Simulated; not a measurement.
# Sn4Ti2Sc, PBE: a self-consistent calculation at fixed positions

Program: an electronic-structure code (development build), plane waves with its own PAW datasets. The cell is a known structure type with other elements put in, then strained and with its atoms displaced. It was generated, and needn't be a real material.

## Input

Lengths are in Å, energies in eV and positions fractional. Keys for the starting density, mixing and convergence are left out.

```yaml
crystal:
  lattice:
    - [-0.01276, 0.040717, 5.855247]
    - [3.554041, -3.578903, 2.894843]
    - [3.635863, 3.647965, -2.910486]
  atoms:
    - { symbol: Sn, position: [0.276593, 0.01965, 0.596385] }
    - { symbol: Sn, position: [0.313759, 0.401776, 0.007776] }
    - { symbol: Sn, position: [0.696149, 0.000121, 0.405143] }
    - { symbol: Sn, position: [0.706091, 0.58611, 0.996225] }
    - { symbol: Ti, position: [0.759905, 0.49368, 0.500192] }
    - { symbol: Ti, position: [0.260965, 0.499947, 0.501838] }
    - { symbol: Sc, position: [0.994815, 0.999703, 0.990909] }
kpoints:
  mp_grid: { grid: [4, 4, 4], shift: [0.0, 0.5, 0.0] }
magnetization:
  spin_polarized: false
scf:
  occupations: { method: fermi_dirac }
  lower_state_search: "off"
hamiltonian:
  pseudopotentials: { kind: paw }
  xc: pbe
basis:
  ecutwfc: 420
```

## Result

- Free energy: -31233.5501 eV per cell, -4461.9357 eV per atom (its zero depends on the PAW datasets)
- Energy extrapolated to zero smearing: -31233.4763 eV per cell
- Valence electrons: 91
- k-points at the start of the run: 32
- Spin: not polarised

Electrons near each atom are the smooth valence density's integral over a sphere (radii in Å: Sn 1.40, Ti 1.40, Sc 1.40). The spheres may overlap, only waves up to 11 Å⁻¹ are summed, and the values aren't ionic charges.

| Atom | Electrons |
|---|---|
| Sn 1 | 12.38 |
| Sn 2 | 12.38 |
| Sn 3 | 12.38 |
| Sn 4 | 12.36 |
| Ti 5 | 10.83 |
| Ti 6 | 10.82 |
| Sc 7 | 9.40 |

Long-wave Fourier components of the smooth valence density, as its integral over the cell times exp(-iG·r), in electrons:

| h k l | d, Å | Re | Im |
|---|---|---|---|
| 0 0 1 | 5.160 | -7.15 | 0.44 |
| 0 1 0 | 5.062 | -7.42 | -2.50 |
| 1 0 0 | 4.590 | -4.21 | 0.27 |
| 1 0 -1 | 4.550 | -5.38 | -0.55 |
| 1 1 0 | 4.530 | -2.98 | 0.23 |
| 1 1 -1 | 4.528 | -3.94 | -0.28 |
| 0 1 -1 | 3.633 | -7.61 | 0.20 |
| 0 1 1 | 3.594 | -7.02 | 1.25 |
| 2 1 -1 | 2.927 | 23.9 | 2.20 |
| 1 0 1 | 2.866 | 12.1 | 1.94 |
| 1 1 1 | 2.842 | 14.7 | 0.93 |
| 1 1 -2 | 2.841 | 13.3 | -0.10 |
| 1 -1 0 | 2.837 | 15.0 | -1.45 |
| 1 0 -2 | 2.837 | 14.5 | 0.87 |

This state isn't known to be the ground state.
